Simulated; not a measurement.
# GaHGeCa, a composed functional: a self-consistent calculation at fixed positions

Program: an electronic-structure code (development build), plane waves with its own PAW datasets. The cell is a known structure type with other elements put in, at an estimated volume, with no exact symmetry. It was generated, and needn't be a real material.

## Input

Lengths are in Å, energies in eV and positions fractional. Keys for the starting density, mixing and convergence are left out.

```yaml
crystal:
  lattice:
    - [2.09751364, 3.61991766, -0.02560894]
    - [-2.08045231, 3.6100676, -0.03078378]
    - [0.00598263, -0.03764601, 4.90401563]
  atoms:
    - { symbol: Ga, position: [0.690141, 0.671897, 0.56027] }
    - { symbol: H, position: [0.68008, 0.681082, 0.928039] }
    - { symbol: Ge, position: [0.328523, 0.34306, 0.399587] }
    - { symbol: Ca, position: [0.019253, 0.992734, 0.998769] }
kpoints:
  mp_grid: { grid: [5, 5, 4], shift: [0.0, 0.5, 0.0] }
magnetization:
  spin_polarized: false
scf:
  occupations: { method: fermi_dirac }
  lower_state_search: "off"
hamiltonian:
  pseudopotentials: { kind: paw }
  xc: { exchange: { rpbe: 0.72, pbe: 0.28 }, correlation: vwn5 }
basis:
  ecutwfc: 420
```

## Result

- Free energy: -10016.6320 eV per cell, -2504.1580 eV per atom (its zero depends on the PAW datasets)
- Energy extrapolated to zero smearing: -10016.6314 eV per cell
- Valence electrons: 38
- k-points at the start of the run: 51
- Spin: not polarised

Electrons near each atom are the smooth valence density's integral over a sphere (radii in Å: Ga 1.40, H 0.66, Ge 1.40, Ca 1.40). The spheres may overlap, only waves up to 11 Å⁻¹ are summed, and the values aren't ionic charges.

| Atom | Electrons |
|---|---|
| Ga 1 | 12.21 |
| H 2 | 0.71 |
| Ge 3 | 13.12 |
| Ca 4 | 8.42 |

Long-wave Fourier components of the smooth valence density, as its integral over the cell times exp(-iG·r), in electrons:

| h k l | d, Å | Re | Im |
|---|---|---|---|
| 0 0 1 | 4.904 | -11.6 | -2.56 |
| 1 0 0 | 3.625 | -2.79 | -0.26 |
| 1 1 0 | 3.615 | -5.73 | 0.78 |
| 0 1 0 | 3.610 | -4.61 | 0.86 |
| 1 1 -1 | 2.931 | 6.32 | -1.74 |
| 1 0 -1 | 2.923 | 20.3 | -2.39 |
| 0 1 -1 | 2.921 | 21.3 | -1.54 |
| 1 0 1 | 2.907 | 3.48 | 0.35 |
| 0 1 1 | 2.893 | 5.39 | 1.41 |
| 1 1 1 | 2.888 | 21.7 | -0.98 |
| 0 0 2 | 2.452 | 13.6 | 3.09 |
| 2 1 0 | 2.092 | 18.6 | -3.19 |
| 1 -1 0 | 2.089 | 18.9 | -0.76 |
| 1 2 0 | 2.083 | 18.8 | -2.45 |

This state isn't known to be the ground state.
